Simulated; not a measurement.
# Mn, r2SCAN: a self-consistent calculation at fixed positions

Program: an electronic-structure code (development build), plane waves with its own PAW datasets. The system is an isolated atom, molecule or cluster in a periodic box.

## Input

Lengths are in Å, energies in eV and positions fractional. Keys for the starting density, mixing and convergence are left out.

```yaml
crystal:
  lattice:
    - [9.130482, 0.0, 0.0]
    - [0.0, 8.798417, 0.0]
    - [0.0, 0.0, 8.634131]
  atoms:
    - { symbol: Mn, position: [0.5, 0.5, 0.5], spin: 5.0 }
kpoints:
  mp_grid: { grid: [1, 1, 1], shift: [0.0, 0.0, 0.0] }
magnetization:
  spin_polarized: true
scf:
  occupations: { method: fermi_dirac }
hamiltonian:
  pseudopotentials: { kind: paw }
  xc: r2scan
basis:
  ecutwfc: 500
```

## Result

- Free energy: -3900.7995 eV per cell, -3900.7995 eV per atom (its zero depends on the PAW datasets)
- Energy extrapolated to zero smearing: -3900.7992 eV per cell
- Valence electrons: 15
- k-points at the start of the run: 1
- Spin: collinear
- Total spin moment of the cell: about 5.0 μB

Electrons near each atom are the smooth valence density's integral over a sphere (radii in Å: Mn 1.40). The spheres may overlap, only waves up to 11 Å⁻¹ are summed, and the values aren't ionic charges. The spin moments are the program's own, from other spheres that don't overlap.

| Atom | Electrons | Spin moment, μB |
|---|---|---|
| Mn 1 | 13.51 | 5.01 |

Long-wave Fourier components of the smooth valence density, as its integral over the cell times exp(-iG·r), in electrons:

| h k l | d, Å | Re | Im |
|---|---|---|---|
| 1 0 0 | 9.130 | -14.2 | 0.00 |
| 0 1 0 | 8.798 | -14.1 | 0.00 |
| 0 0 1 | 8.634 | -14.1 | 0.00 |
| 1 1 0 | 6.336 | 13.4 | 0.00 |
| 1 -1 0 | 6.336 | 13.4 | 0.00 |
| 1 0 1 | 6.273 | 13.4 | 0.00 |
| 1 0 -1 | 6.273 | 13.4 | 0.00 |
| 0 1 1 | 6.162 | 13.3 | 0.00 |
| 0 1 -1 | 6.162 | 13.3 | 0.00 |
| 1 1 1 | 5.108 | -12.7 | 0.00 |
| 1 1 -1 | 5.108 | -12.7 | 0.00 |
| 1 -1 1 | 5.108 | -12.7 | 0.00 |
| 1 -1 -1 | 5.108 | -12.7 | 0.00 |
| 2 0 0 | 4.565 | 12.3 | 0.00 |

This state isn't known to be the ground state.
